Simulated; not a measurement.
# As4Cu2Ho2, PBE: a self-consistent calculation at fixed positions

Program: an electronic-structure code (development build), plane waves with its own PAW datasets. The cell matches entry 1531901 of the Crystallography Open Database, at 0.970 times its volume per atom.

## Input

Lengths are in Å, energies in eV and positions fractional. Keys for the starting density, mixing and convergence are left out.

```yaml
crystal:
  lattice:
    - [3.8344589, 0.0, 0.0]
    - [0.0, 3.8344589, 0.0]
    - [0.0, 0.0, 9.72669788]
  atoms:
    - { symbol: As, position: [0.75, 0.25, 0.0] }
    - { symbol: As, position: [0.25, 0.75, 0.0] }
    - { symbol: As, position: [0.25, 0.25, 0.66203] }
    - { symbol: As, position: [0.75, 0.75, 0.33797] }
    - { symbol: Cu, position: [0.75, 0.25, 0.5], spin: 1.0 }
    - { symbol: Cu, position: [0.25, 0.75, 0.5], spin: -1.0 }
    - { symbol: Ho, position: [0.25, 0.25, 0.23719], spin: 4.0 }
    - { symbol: Ho, position: [0.75, 0.75, 0.76281], spin: -4.0 }
kpoints:
  mp_grid: { grid: [5, 5, 2], shift: [0.5, 0.5, 0.5] }
magnetization:
  spin_polarized: true
scf:
  occupations: { method: gaussian, width: 0.0403 }
hamiltonian:
  pseudopotentials: { kind: paw }
  xc: pbe
basis:
  ecutwfc: 420
```

## Result

- Free energy: -55319.3645 eV per cell, -6914.9206 eV per atom (its zero depends on the PAW datasets)
- Energy extrapolated to zero smearing: -55319.3628 eV per cell
- Valence electrons: 140
- k-points at the start of the run: 25 (the crystal's symmetry wasn't imposed)
- Spin: collinear
- Total spin moment of the cell: about 0.0 μB

Electrons near each atom are the smooth valence density's integral over a sphere (radii in Å: As 1.40, Cu 1.40, Ho 1.40). The spheres may overlap, only waves up to 11 Å⁻¹ are summed, and the values aren't ionic charges. The spin moments are the program's own, from other spheres that don't overlap.

| Atom | Electrons | Spin moment, μB |
|---|---|---|
| As 1 | 14.10 | 0.00 |
| As 2 | 14.10 | 0.00 |
| As 3 | 14.36 | -0.01 |
| As 4 | 14.36 | 0.01 |
| Cu 5 | 18.80 | 0.00 |
| Cu 6 | 18.80 | 0.00 |
| Ho 7 | 18.96 | 3.72 |
| Ho 8 | 18.96 | -3.72 |

Long-wave Fourier components of the smooth valence density, as its integral over the cell times exp(-iG·r), in electrons:

| h k l | d, Å | Re | Im |
|---|---|---|---|
| 0 0 1 | 9.727 | -20.1 | 0.00 |
| 0 0 2 | 4.863 | 13.8 | 0.00 |
| 0 1 1 | 3.567 | -10.9 | 0.00 |
| 0 1 -1 | 3.567 | 10.9 | 0.00 |
| 1 0 1 | 3.567 | -10.9 | 0.00 |
| 1 0 -1 | 3.567 | 10.9 | 0.00 |
| 0 0 3 | 3.242 | 5.15 | 0.00 |
| 0 1 2 | 3.011 | -22.4 | 0.00 |
| 0 1 -2 | 3.011 | 22.4 | 0.00 |
| 1 0 2 | 3.011 | -22.4 | 0.00 |
| 1 0 -2 | 3.011 | 22.4 | 0.00 |
| 1 1 0 | 2.711 | 2.79 | 0.00 |
| 1 -1 0 | 2.711 | -2.79 | 0.00 |
| 1 1 1 | 2.612 | -1.32 | 0.01 |

This state isn't known to be the ground state. An open f shell has many self-consistent states, and a run often ends in a higher one.
